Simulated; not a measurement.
# Sr4N8Si4, a composed functional: a self-consistent calculation at fixed positions

Program: an electronic-structure code (development build), plane waves with its own PAW datasets. The cell matches entry 4343851 of the Crystallography Open Database, at 1.020 times its volume per atom.

## Input

Lengths are in Å, energies in eV and positions fractional. Keys for the starting density, mixing and convergence are left out.

```yaml
crystal:
  lattice:
    - [6.021608, 0.0, 0.0]
    - [0.0, 7.370436, 0.0]
    - [-2.211168, 0.0, 5.080975]
  atoms:
    - { symbol: Sr, position: [0.33876, 0.57382, 0.1755] }
    - { symbol: Sr, position: [0.66124, 0.07382, 0.3245] }
    - { symbol: Sr, position: [0.66124, 0.42618, 0.8245] }
    - { symbol: Sr, position: [0.33876, 0.92618, 0.6755] }
    - { symbol: "N", position: [0.20829, 0.58773, 0.58406] }
    - { symbol: "N", position: [0.79171, 0.08773, 0.91594] }
    - { symbol: "N", position: [0.79171, 0.41227, 0.41594] }
    - { symbol: "N", position: [0.20829, 0.91227, 0.08406] }
    - { symbol: Si, position: [0.1049, 0.1419, 0.0682] }
    - { symbol: Si, position: [0.8951, 0.6419, 0.4318] }
    - { symbol: Si, position: [0.8951, 0.8581, 0.9318] }
    - { symbol: Si, position: [0.1049, 0.3581, 0.5682] }
    - { symbol: "N", position: [0.21543, 0.22439, 0.3862] }
    - { symbol: "N", position: [0.78457, 0.72439, 0.1138] }
    - { symbol: "N", position: [0.78457, 0.77561, 0.6138] }
    - { symbol: "N", position: [0.21543, 0.27561, 0.8862] }
kpoints:
  mp_grid: { grid: [3, 3, 4], shift: [0.5, 0.5, 0.5] }
magnetization:
  spin_polarized: false
scf:
  occupations: { method: fermi_dirac }
  lower_state_search: "off"
hamiltonian:
  pseudopotentials: { kind: paw }
  xc: { exchange: { rpw86: 0.68, rpbe: 0.32 }, correlation: pbe }
basis:
  ecutwfc: 420
```

## Result

- Free energy: -19986.5010 eV per cell, -1249.1563 eV per atom (its zero depends on the PAW datasets)
- Energy extrapolated to zero smearing: -19986.5010 eV per cell
- Valence electrons: 96
- k-points at the start of the run: 12
- Spin: not polarised

Electrons near each atom are the smooth valence density's integral over a sphere (radii in Å: Sr 1.40, N 1.02, Si 1.40). The spheres may overlap, only waves up to 11 Å⁻¹ are summed, and the values aren't ionic charges.

| Atom | Electrons |
|---|---|
| Sr 1 | 8.08 |
| Sr 2 | 8.08 |
| Sr 3 | 8.08 |
| Sr 4 | 8.08 |
| N 5 | 5.11 |
| N 6 | 5.11 |
| N 7 | 5.11 |
| N 8 | 5.11 |
| Si 9 | 5.70 |
| Si 10 | 5.70 |
| Si 11 | 5.70 |
| Si 12 | 5.70 |
| N 13 | 5.15 |
| N 14 | 5.15 |
| N 15 | 5.15 |
| N 16 | 5.15 |

Long-wave Fourier components of the smooth valence density, as its integral over the cell times exp(-iG·r), in electrons:

| h k l | d, Å | Re | Im |
|---|---|---|---|
| 1 0 0 | 5.521 | 1.00 | 0.00 |
| 1 1 0 | 4.419 | -1.88 | 0.00 |
| 1 -1 0 | 4.419 | 1.88 | 0.00 |
| 0 1 1 | 4.183 | 4.83 | 0.00 |
| 0 1 -1 | 4.183 | 4.83 | 0.00 |
| 1 1 -1 | 4.032 | 4.67 | 0.00 |
| 1 -1 -1 | 4.032 | 4.67 | 0.00 |
| 0 2 0 | 3.685 | 4.22 | 0.00 |
| 1 2 0 | 3.065 | -7.99 | 0.00 |
| 1 -2 0 | 3.065 | -7.99 | 0.00 |
| 0 2 1 | 2.983 | -11.1 | 0.00 |
| 0 2 -1 | 2.983 | 11.1 | 0.00 |
| 1 2 -1 | 2.927 | -0.17 | 0.00 |
| 1 -2 -1 | 2.927 | 0.17 | 0.00 |

This state isn't known to be the ground state.
